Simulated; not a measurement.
# YOs2Ga2, a composed functional +U: a self-consistent calculation at fixed positions

Program: an electronic-structure code (development build), plane waves with its own PAW datasets. The cell is a known structure type with other elements put in, at an estimated volume. It was generated, and needn't be a real material.

## Input

Lengths are in Å, energies in eV and positions fractional. Keys for the starting density, mixing and convergence are left out.

```yaml
crystal:
  lattice:
    - [0.0, 4.167422, 0.0]
    - [4.167422, 0.0, 0.0]
    - [2.083711, 2.083711, -4.882919]
  atoms:
    - { symbol: "Y", position: [0.0, 0.0, 0.0] }
    - { symbol: Os, position: [0.75, 0.25, 0.5] }
    - { symbol: Os, position: [0.25, 0.75, 0.5] }
    - { symbol: Ga, position: [0.375, 0.375, 0.25] }
    - { symbol: Ga, position: [0.625, 0.625, 0.75] }
kpoints:
  mp_grid: { grid: [5, 5, 4], shift: [0.0, 0.0, 0.0] }
magnetization:
  spin_polarized: false
scf:
  occupations: { method: fermi_dirac }
  lower_state_search: "off"
hamiltonian:
  pseudopotentials: { kind: paw }
  xc: { exchange: r2scan, correlation: pbe }
  hubbard:
    projectors: all-electron-ortho-atomic
    sites: [{ species: Os, l: d, u: 3.61, j: 0.43 }]
basis:
  ecutwfc: 500
```

## Result

- Free energy: -34224.3103 eV per cell, -6844.8621 eV per atom (its zero depends on the PAW datasets)
- Energy extrapolated to zero smearing: -34224.2435 eV per cell
- Valence electrons: 69
- k-points at the start of the run: 33
- Spin: not polarised

Electrons near each atom are the smooth valence density's integral over a sphere (radii in Å: Y 1.40, Os 1.40, Ga 1.40). The spheres may overlap, only waves up to 11 Å⁻¹ are summed, and the values aren't ionic charges.

| Atom | Electrons |
|---|---|
| Y 1 | 8.79 |
| Os 2 | 15.19 |
| Os 3 | 15.19 |
| Ga 4 | 12.92 |
| Ga 5 | 12.92 |

Eigenvalues of the Hubbard occupation matrices (for one spin):

- Os 2 5d: 0.64 0.72 0.72 0.78 0.79
- Os 3 5d: 0.64 0.72 0.72 0.78 0.79

Long-wave Fourier components of the smooth valence density, as its integral over the cell times exp(-iG·r), in electrons:

| h k l | d, Å | Re | Im |
|---|---|---|---|
| 0 0 1 | 4.883 | -17.9 | 0.00 |
| 0 1 0 | 3.833 | -7.86 | 0.00 |
| 0 1 1 | 3.833 | -7.86 | 0.00 |
| 1 0 0 | 3.833 | -7.86 | 0.00 |
| 1 0 1 | 3.833 | -7.86 | 0.00 |
| 1 1 1 | 2.947 | 5.16 | 0.00 |
| 1 -1 0 | 2.947 | 5.16 | 0.00 |
| 0 1 2 | 2.565 | 16.0 | 0.00 |
| 0 1 -1 | 2.565 | 16.0 | 0.00 |
| 1 0 2 | 2.565 | 16.0 | 0.00 |
| 1 0 -1 | 2.565 | 16.0 | 0.00 |
| 1 1 0 | 2.523 | 19.1 | 0.00 |
| 1 1 2 | 2.523 | 19.1 | 0.00 |
| 1 -1 1 | 2.523 | 19.1 | 0.00 |

This state isn't known to be the ground state.
